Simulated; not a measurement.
# YSe, HSE06: a self-consistent calculation at fixed positions

Program: an electronic-structure code (development build), plane waves with its own PAW datasets. The cell is a known structure type with other elements put in, at an estimated volume. It was generated, and needn't be a real material.

## Input

Lengths are in Å, energies in eV and positions fractional. Keys for the starting density, mixing and convergence are left out.

```yaml
crystal:
  lattice:
    - [0.0, 2.960691, 2.960691]
    - [2.960691, 0.0, 2.960691]
    - [2.960691, 2.960691, 0.0]
  atoms:
    - { symbol: "Y", position: [0.5, 0.5, 0.5] }
    - { symbol: Se, position: [0.0, 0.0, 0.0] }
kpoints:
  mp_grid: { grid: [3, 3, 3], shift: [0, 0, 0] }
magnetization:
  spin_polarized: false
scf:
  occupations: { method: gaussian, width: 0.1092 }
hamiltonian:
  pseudopotentials: { kind: paw }
  xc: hse06
basis:
  ecutwfc: 420
```

## Result

The hybrid ran on the mesh above. Its free energy and density were then corrected to a 5×5×5 mesh, by adding the change that a PBE run showed between the two meshes.

- Free energy: -9325.3859 eV per cell, -4662.6930 eV per atom (its zero depends on the PAW datasets)
- Valence electrons: 27
- k-points at the start of the run: 4
- Spin: not polarised

Electrons near each atom are the smooth valence density's integral over a sphere (radii in Å: Y 1.40, Se 1.40). The spheres may overlap, only waves up to 11 Å⁻¹ are summed, and the values aren't ionic charges.

| Atom | Electrons |
|---|---|
| Y 1 | 8.74 |
| Se 2 | 15.20 |

Long-wave Fourier components of the smooth valence density, as its integral over the cell times exp(-iG·r), in electrons:

| h k l | d, Å | Re | Im |
|---|---|---|---|
| 0 0 1 | 3.419 | 5.85 | 0.00 |
| 0 1 0 | 3.419 | 5.85 | 0.00 |
| 1 0 0 | 3.419 | 5.85 | 0.00 |
| 1 1 1 | 3.419 | 5.85 | 0.00 |
| 0 1 1 | 2.961 | 15.9 | 0.00 |
| 1 0 1 | 2.961 | 15.9 | 0.00 |
| 1 1 0 | 2.961 | 15.9 | 0.00 |
| 0 1 -1 | 2.094 | 11.2 | 0.00 |
| 1 0 -1 | 2.094 | 11.2 | 0.00 |
| 1 1 2 | 2.094 | 11.2 | 0.00 |
| 1 2 1 | 2.094 | 11.2 | 0.00 |
| 1 -1 0 | 2.094 | 11.2 | 0.00 |
| 2 1 1 | 2.094 | 11.2 | 0.00 |
| 0 1 2 | 1.785 | 4.63 | 0.00 |

This state isn't known to be the ground state.
